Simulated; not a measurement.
# OsBa2H, LDA: a self-consistent calculation at fixed positions

Program: an electronic-structure code (development build), plane waves with its own PAW datasets. The cell is a known structure type with other elements put in, at an estimated volume. It was generated, and needn't be a real material.

## Input

Lengths are in Å, energies in eV and positions fractional. Keys for the starting density, mixing and convergence are left out.

```yaml
crystal:
  lattice:
    - [4.08317652, 0.0, 0.0]
    - [-2.04158826, 3.53613667, 0.0]
    - [0.0, -2.35742146, 6.92801313]
  atoms:
    - { symbol: Os, position: [0.5, 0.0, 0.5] }
    - { symbol: Ba, position: [0.24004, 0.48008, 0.72012] }
    - { symbol: Ba, position: [0.75996, 0.51992, 0.27988] }
    - { symbol: H, position: [0.0, 0.0, 0.0] }
kpoints:
  mp_grid: { grid: [5, 5, 3], shift: [0.0, 0.0, 0.0] }
magnetization:
  spin_polarized: false
scf:
  occupations: { method: fermi_dirac }
  lower_state_search: "off"
hamiltonian:
  pseudopotentials: { kind: paw }
  xc: lda
basis:
  ecutwfc: 420
```

## Result

- Free energy: -22690.3760 eV per cell, -5672.5940 eV per atom (its zero depends on the PAW datasets)
- Energy extrapolated to zero smearing: -22690.2919 eV per cell
- Valence electrons: 37
- k-points at the start of the run: 24
- Spin: not polarised

Electrons near each atom are the smooth valence density's integral over a sphere (radii in Å: Os 1.40, Ba 1.40, H 0.66). The spheres may overlap, only waves up to 11 Å⁻¹ are summed, and the values aren't ionic charges.

| Atom | Electrons |
|---|---|
| Os 1 | 15.14 |
| Ba 2 | 7.62 |
| Ba 3 | 7.62 |
| H 4 | 0.55 |

Long-wave Fourier components of the smooth valence density, as its integral over the cell times exp(-iG·r), in electrons:

| h k l | d, Å | Re | Im |
|---|---|---|---|
| 0 0 1 | 6.928 | -16.5 | 0.00 |
| 0 1 -1 | 3.486 | -9.17 | 0.00 |
| 1 0 0 | 3.486 | -9.17 | 0.00 |
| 1 -1 0 | 3.486 | -9.17 | 0.00 |
| 0 0 2 | 3.464 | 3.24 | 0.00 |
| 0 1 0 | 3.348 | 2.82 | 0.00 |
| 1 0 -1 | 3.348 | 2.82 | 0.00 |
| 1 -1 1 | 3.348 | 2.82 | 0.00 |
| 0 1 -2 | 2.923 | 16.1 | 0.00 |
| 1 0 1 | 2.923 | 16.1 | 0.00 |
| 1 -1 -1 | 2.923 | 16.1 | 0.00 |
| 0 1 1 | 2.693 | -5.83 | 0.00 |
| 1 0 -2 | 2.693 | -5.83 | 0.00 |
| 1 -1 2 | 2.693 | -5.83 | 0.00 |

This state isn't known to be the ground state.
